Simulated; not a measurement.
# Re2O12Mg2Sr3, a composed functional: a self-consistent calculation at fixed positions

Program: an electronic-structure code (development build), plane waves with its own PAW datasets. The cell is a crystal's, with a point defect. It was generated, and needn't be a real material.

## Input

Lengths are in Å, energies in eV and positions fractional. Keys for the starting density, mixing and convergence are left out.

```yaml
crystal:
  lattice:
    - [-2.91321, 8.336919, 3.633105]
    - [5.664355, -0.119932, 0.139024]
    - [2.673347, 2.678754, -3.590361]
  atoms:
    - { symbol: Re, position: [0.00529, 0.014463, 0.985029] }
    - { symbol: Re, position: [0.496477, 0.989024, 0.512299] }
    - { symbol: O, position: [0.130261, 0.220908, 0.146974] }
    - { symbol: O, position: [0.626442, 0.276253, 0.604724] }
    - { symbol: O, position: [0.119496, 0.744004, 0.10338] }
    - { symbol: O, position: [0.622872, 0.723775, 0.634217] }
    - { symbol: O, position: [0.382009, 0.764235, 0.377004] }
    - { symbol: O, position: [0.877265, 0.751434, 0.861712] }
    - { symbol: O, position: [0.382462, 0.249851, 0.360188] }
    - { symbol: O, position: [0.876832, 0.263522, 0.865095] }
    - { symbol: Mg, position: [0.249523, 0.486992, 0.268863] }
    - { symbol: Mg, position: [0.751086, 0.503155, 0.756379] }
    - { symbol: O, position: [0.130766, 0.236861, 0.633095] }
    - { symbol: O, position: [0.620224, 0.226775, 0.13189] }
    - { symbol: O, position: [0.379908, 0.733351, 0.877815] }
    - { symbol: O, position: [0.894229, 0.762214, 0.367018] }
    - { symbol: Sr, position: [0.367777, 0.235454, 0.89274] }
    - { symbol: Sr, position: [0.885766, 0.258089, 0.343104] }
    - { symbol: Sr, position: [0.116889, 0.74115, 0.616415] }
kpoints:
  mp_grid: { grid: [2, 4, 4], shift: [0.0, 0.5, 0.0] }
magnetization:
  spin_polarized: false
scf:
  occupations: { method: fermi_dirac, width: 0.09 }
  lower_state_search: "off"
hamiltonian:
  pseudopotentials: { kind: paw }
  xc: { exchange: { rpw86: 0.37, b88: 0.63 }, correlation: lyp }
total_charge: -1
basis:
  ecutwfc: 420
```

## Result

- Free energy: -43223.3540 eV per cell, -2274.9134 eV per atom (its zero depends on the PAW datasets)
- Energy extrapolated to zero smearing: -43223.2991 eV per cell
- Valence electrons: 153
- k-points at the start of the run: 16
- Spin: not polarised

Electrons near each atom are the smooth valence density's integral over a sphere (radii in Å: Re 1.40, O 0.95, Mg 1.40, Sr 1.40). The spheres may overlap, only waves up to 11 Å⁻¹ are summed, and the values aren't ionic charges.

| Atom | Electrons |
|---|---|
| Re 1 | 15.00 |
| Re 2 | 14.86 |
| O 3 | 5.85 |
| O 4 | 5.70 |
| O 5 | 5.79 |
| O 6 | 5.66 |
| O 7 | 5.84 |
| O 8 | 5.77 |
| O 9 | 5.76 |
| O 10 | 5.73 |
| Mg 11 | 10.67 |
| Mg 12 | 10.85 |
| O 13 | 5.98 |
| O 14 | 5.81 |
| O 15 | 5.88 |
| O 16 | 5.85 |
| Sr 17 | 8.14 |
| Sr 18 | 8.12 |
| Sr 19 | 8.18 |

Long-wave Fourier components of the smooth valence density, as its integral over the cell times exp(-iG·r), in electrons:

| h k l | d, Å | Re | Im |
|---|---|---|---|
| 1 0 0 | 8.845 | 7.04 | -7.65 |
| 1 -1 0 | 4.899 | -2.61 | -6.47 |
| 0 1 1 | 4.616 | -6.40 | -7.94 |
| 0 1 0 | 4.594 | 5.36 | -7.28 |
| 0 0 1 | 4.452 | -4.15 | 4.66 |
| 2 0 0 | 4.423 | 8.83 | 6.06 |
| 1 0 1 | 4.382 | 4.44 | -4.91 |
| 1 -1 -1 | 4.370 | 4.27 | -7.15 |
| 2 -1 0 | 4.032 | 37.9 | -3.16 |
| 1 1 1 | 3.861 | 37.7 | 0.00 |
| 1 0 -1 | 3.667 | 37.6 | 0.00 |
| 1 1 0 | 3.566 | 3.06 | 0.59 |
| 2 0 1 | 3.551 | 3.21 | 4.16 |
| 2 -1 -1 | 3.464 | 1.60 | 0.34 |

This state isn't known to be the ground state.
